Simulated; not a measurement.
# Re8Gd4, PBE: a self-consistent calculation at fixed positions

Program: an electronic-structure code (development build), plane waves with its own PAW datasets. The cell is a known structure type with other elements put in, then strained and with its atoms displaced. It was generated, and needn't be a real material.

## Input

Lengths are in Å, energies in eV and positions fractional. Keys for the starting density, mixing and convergence are left out.

```yaml
crystal:
  lattice:
    - [5.580346, 0.02849, 0.002499]
    - [-2.7655, 4.829727, 0.00262]
    - [0.004073, 0.007283, 9.120794]
  atoms:
    - { symbol: Re, position: [0.961435, 0.976942, 0.98685] }
    - { symbol: Re, position: [0.997561, 0.967245, 0.487871] }
    - { symbol: Gd, position: [0.309543, 0.649082, 0.083451] }
    - { symbol: Gd, position: [0.676388, 0.392067, 0.556792] }
    - { symbol: Gd, position: [0.352369, 0.672161, 0.434943] }
    - { symbol: Gd, position: [0.714151, 0.375505, 0.919552] }
    - { symbol: Re, position: [0.825415, 0.687082, 0.259096] }
    - { symbol: Re, position: [0.201949, 0.901145, 0.731278] }
    - { symbol: Re, position: [0.343003, 0.160885, 0.275063] }
    - { symbol: Re, position: [0.127299, 0.305345, 0.744782] }
    - { symbol: Re, position: [0.818464, 0.155434, 0.222014] }
    - { symbol: Re, position: [0.656292, 0.779681, 0.753962] }
kpoints:
  mp_grid: { grid: [4, 4, 2], shift: [0.0, 0.5, 0.0] }
magnetization:
  spin_polarized: false
scf:
  occupations: { method: fermi_dirac }
  lower_state_search: "off"
hamiltonian:
  pseudopotentials: { kind: paw }
  xc: pbe
basis:
  ecutwfc: 420
```

## Result

- Free energy: -124243.0923 eV per cell, -10353.5910 eV per atom (its zero depends on the PAW datasets)
- Energy extrapolated to zero smearing: -124241.5285 eV per cell
- Valence electrons: 192
- k-points at the start of the run: 16
- Spin: not polarised

Electrons near each atom are the smooth valence density's integral over a sphere (radii in Å: Re 1.40, Gd 1.40). The spheres may overlap, only waves up to 11 Å⁻¹ are summed, and the values aren't ionic charges.

| Atom | Electrons |
|---|---|
| Re 1 | 13.60 |
| Re 2 | 13.78 |
| Gd 3 | 15.89 |
| Gd 4 | 16.04 |
| Gd 5 | 15.95 |
| Gd 6 | 15.97 |
| Re 7 | 13.70 |
| Re 8 | 13.65 |
| Re 9 | 13.58 |
| Re 10 | 13.62 |
| Re 11 | 13.58 |
| Re 12 | 13.62 |

Long-wave Fourier components of the smooth valence density, as its integral over the cell times exp(-iG·r), in electrons:

| h k l | d, Å | Re | Im |
|---|---|---|---|
| 0 0 1 | 9.121 | -4.23 | -0.69 |
| 1 0 0 | 4.857 | 8.78 | 6.50 |
| 0 1 0 | 4.844 | 2.80 | 7.69 |
| 1 -1 0 | 4.814 | 15.2 | -4.17 |
| 0 0 2 | 4.560 | -9.97 | 2.47 |
| 1 0 1 | 4.290 | 4.95 | 9.51 |
| 1 0 -1 | 4.284 | 8.09 | 2.63 |
| 0 1 1 | 4.281 | 2.85 | -5.58 |
| 0 1 -1 | 4.275 | -2.80 | -1.27 |
| 1 -1 -1 | 4.258 | -10.2 | 4.17 |
| 1 -1 1 | 4.257 | -1.89 | 13.8 |
| 1 0 2 | 3.327 | -5.25 | 2.14 |
| 0 1 2 | 3.323 | -10.7 | 7.11 |
| 1 0 -2 | 3.322 | 3.23 | 4.28 |

This state isn't known to be the ground state.
